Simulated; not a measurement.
# Ta2Ge4Gd4, PBE +U: a self-consistent calculation at fixed positions

Program: an electronic-structure code (development build), plane waves with its own PAW datasets. The cell is a known structure type with other elements put in, then strained and with its atoms displaced. It was generated, and needn't be a real material.

## Input

Lengths are in Å, energies in eV and positions fractional. Keys for the starting density, mixing and convergence are left out.

```yaml
crystal:
  lattice:
    - [-0.10765, 5.87819, 0.144898]
    - [4.987478, -3.034989, -0.125042]
    - [2.002655, -0.228942, -7.565745]
  atoms:
    - { symbol: Ta, position: [0.178001, 0.018925, 0.24303] }
    - { symbol: Ta, position: [0.84217, 0.094262, 0.717277] }
    - { symbol: Ge, position: [0.305041, 0.299404, 0.527837] }
    - { symbol: Ge, position: [0.007837, 0.772867, 0.997093] }
    - { symbol: Ge, position: [0.721067, 0.685919, 0.496789] }
    - { symbol: Ge, position: [0.004112, 0.262131, 0.981443] }
    - { symbol: Gd, position: [0.531026, 0.760683, 0.140361] }
    - { symbol: Gd, position: [0.727084, 0.270216, 0.345] }
    - { symbol: Gd, position: [0.506169, 0.274683, 0.866509] }
    - { symbol: Gd, position: [0.250671, 0.732457, 0.635362] }
kpoints:
  mp_grid: { grid: [4, 4, 3], shift: [0.5, 0.0, 0.0] }
magnetization:
  spin_polarized: false
scf:
  occupations: { method: cold, width: 0.1807 }
hamiltonian:
  pseudopotentials: { kind: paw }
  xc: pbe
  hubbard:
    projectors: all-electron-ortho-atomic
    sites: [{ species: Gd, l: f, u: 5.17, j: 0.47 }]
basis:
  ecutwfc: 420
```

## Result

- Free energy: -74343.4564 eV per cell, -7434.3456 eV per atom (its zero depends on the PAW datasets)
- Energy extrapolated to zero smearing: -74343.4569 eV per cell
- Valence electrons: 154
- k-points at the start of the run: 24
- Spin: not polarised

Electrons near each atom are the smooth valence density's integral over a sphere (radii in Å: Ta 1.40, Ge 1.40, Gd 1.40). The spheres may overlap, only waves up to 11 Å⁻¹ are summed, and the values aren't ionic charges.

| Atom | Electrons |
|---|---|
| Ta 1 | 11.18 |
| Ta 2 | 11.18 |
| Ge 3 | 13.27 |
| Ge 4 | 13.10 |
| Ge 5 | 13.20 |
| Ge 6 | 13.27 |
| Gd 7 | 16.04 |
| Gd 8 | 16.06 |
| Gd 9 | 16.08 |
| Gd 10 | 16.05 |

Eigenvalues of the Hubbard occupation matrices (for one spin):

- Gd 7 4f: 0.00 0.00 0.00 0.95 0.96 0.97 0.98
- Gd 8 4f: 0.00 0.00 0.00 0.93 0.96 0.97 0.98
- Gd 9 4f: 0.00 0.00 0.00 0.94 0.95 0.97 0.98
- Gd 10 4f: 0.00 0.00 0.00 0.94 0.96 0.97 0.98

Long-wave Fourier components of the smooth valence density, as its integral over the cell times exp(-iG·r), in electrons:

| h k l | d, Å | Re | Im |
|---|---|---|---|
| 0 0 1 | 7.537 | -0.38 | 1.86 |
| 1 -1 0 | 5.048 | 4.80 | -3.76 |
| 1 0 0 | 4.943 | -3.15 | 2.18 |
| 0 1 0 | 4.755 | 5.61 | -6.88 |
| 0 1 1 | 4.611 | 15.5 | -4.85 |
| 1 -1 -1 | 4.602 | -1.54 | 4.22 |
| 1 0 1 | 4.329 | 21.0 | 3.58 |
| 1 0 -1 | 3.962 | 2.26 | -3.43 |
| 1 -1 1 | 3.879 | -4.75 | -1.29 |
| 0 0 2 | 3.769 | 16.9 | -5.06 |
| 0 1 -1 | 3.613 | 2.48 | 3.28 |
| 0 1 2 | 3.429 | 23.3 | 1.89 |
| 1 -1 -2 | 3.326 | -5.71 | -0.80 |
| 1 0 2 | 3.146 | -9.29 | -1.70 |

This state isn't known to be the ground state.
